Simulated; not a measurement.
# O6Br2Cu2Re4, BLYP: a self-consistent calculation at fixed positions

Program: an electronic-structure code (development build), plane waves with its own PAW datasets. The cell is a known structure type with other elements put in, at an estimated volume. It was generated, and needn't be a real material.

## Input

Lengths are in Å, energies in eV and positions fractional. Keys for the starting density, mixing and convergence are left out.

```yaml
crystal:
  lattice:
    - [3.52019326, 0.0, 0.0]
    - [0.0, 3.52019326, 0.0]
    - [0.0, 0.0, 13.56922764]
  atoms:
    - { symbol: O, position: [0.75, 0.25, 0.21771] }
    - { symbol: O, position: [0.25, 0.75, 0.21771] }
    - { symbol: O, position: [0.25, 0.75, 0.78229] }
    - { symbol: O, position: [0.75, 0.25, 0.78229] }
    - { symbol: Br, position: [0.75, 0.75, 0.4158] }
    - { symbol: Br, position: [0.25, 0.25, 0.5842] }
    - { symbol: Cu, position: [0.75, 0.75, 0.19566] }
    - { symbol: Cu, position: [0.25, 0.25, 0.80434] }
    - { symbol: Re, position: [0.25, 0.25, 0.3252] }
    - { symbol: Re, position: [0.75, 0.75, 0.6748] }
    - { symbol: O, position: [0.75, 0.75, 0.0707] }
    - { symbol: O, position: [0.25, 0.25, 0.9293] }
    - { symbol: Re, position: [0.25, 0.25, 0.091] }
    - { symbol: Re, position: [0.75, 0.75, 0.909] }
kpoints:
  mp_grid: { grid: [5, 5, 2], shift: [0.0, 0.0, 0.0] }
magnetization:
  spin_polarized: false
scf:
  occupations: { method: fermi_dirac }
  lower_state_search: "off"
hamiltonian:
  pseudopotentials: { kind: paw }
  xc: blyp
basis:
  ecutwfc: 420
```

## Result

- Free energy: -65815.7216 eV per cell, -4701.1230 eV per atom (its zero depends on the PAW datasets)
- Energy extrapolated to zero smearing: -65815.4041 eV per cell
- Valence electrons: 148
- k-points at the start of the run: 12
- Spin: not polarised

Electrons near each atom are the smooth valence density's integral over a sphere (radii in Å: O 0.95, Br 1.40, Cu 1.40, Re 1.40). The spheres may overlap, only waves up to 11 Å⁻¹ are summed, and the values aren't ionic charges.

| Atom | Electrons |
|---|---|
| O 1 | 5.81 |
| O 2 | 5.81 |
| O 3 | 5.81 |
| O 4 | 5.81 |
| Br 5 | 6.17 |
| Br 6 | 6.17 |
| Cu 7 | 21.53 |
| Cu 8 | 21.53 |
| Re 9 | 13.41 |
| Re 10 | 13.41 |
| O 11 | 5.73 |
| O 12 | 5.73 |
| Re 13 | 13.17 |
| Re 14 | 13.17 |

Long-wave Fourier components of the smooth valence density, as its integral over the cell times exp(-iG·r), in electrons:

| h k l | d, Å | Re | Im |
|---|---|---|---|
| 0 0 1 | 13.569 | 27.6 | 0.00 |
| 0 0 2 | 6.785 | -40.0 | 0.00 |
| 0 0 3 | 4.523 | -18.7 | 0.00 |
| 0 1 1 | 3.407 | 9.89 | 0.00 |
| 0 1 -1 | 3.407 | -9.89 | 0.00 |
| 1 0 1 | 3.407 | 9.89 | 0.00 |
| 1 0 -1 | 3.407 | -9.89 | 0.00 |
| 0 0 4 | 3.392 | -4.08 | 0.00 |
| 0 1 2 | 3.125 | 18.7 | 0.00 |
| 0 1 -2 | 3.125 | -18.7 | 0.00 |
| 1 0 2 | 3.125 | 18.7 | 0.00 |
| 1 0 -2 | 3.125 | -18.7 | 0.00 |
| 0 1 3 | 2.778 | -14.2 | 0.00 |
| 0 1 -3 | 2.778 | 14.2 | 0.00 |

This state isn't known to be the ground state.
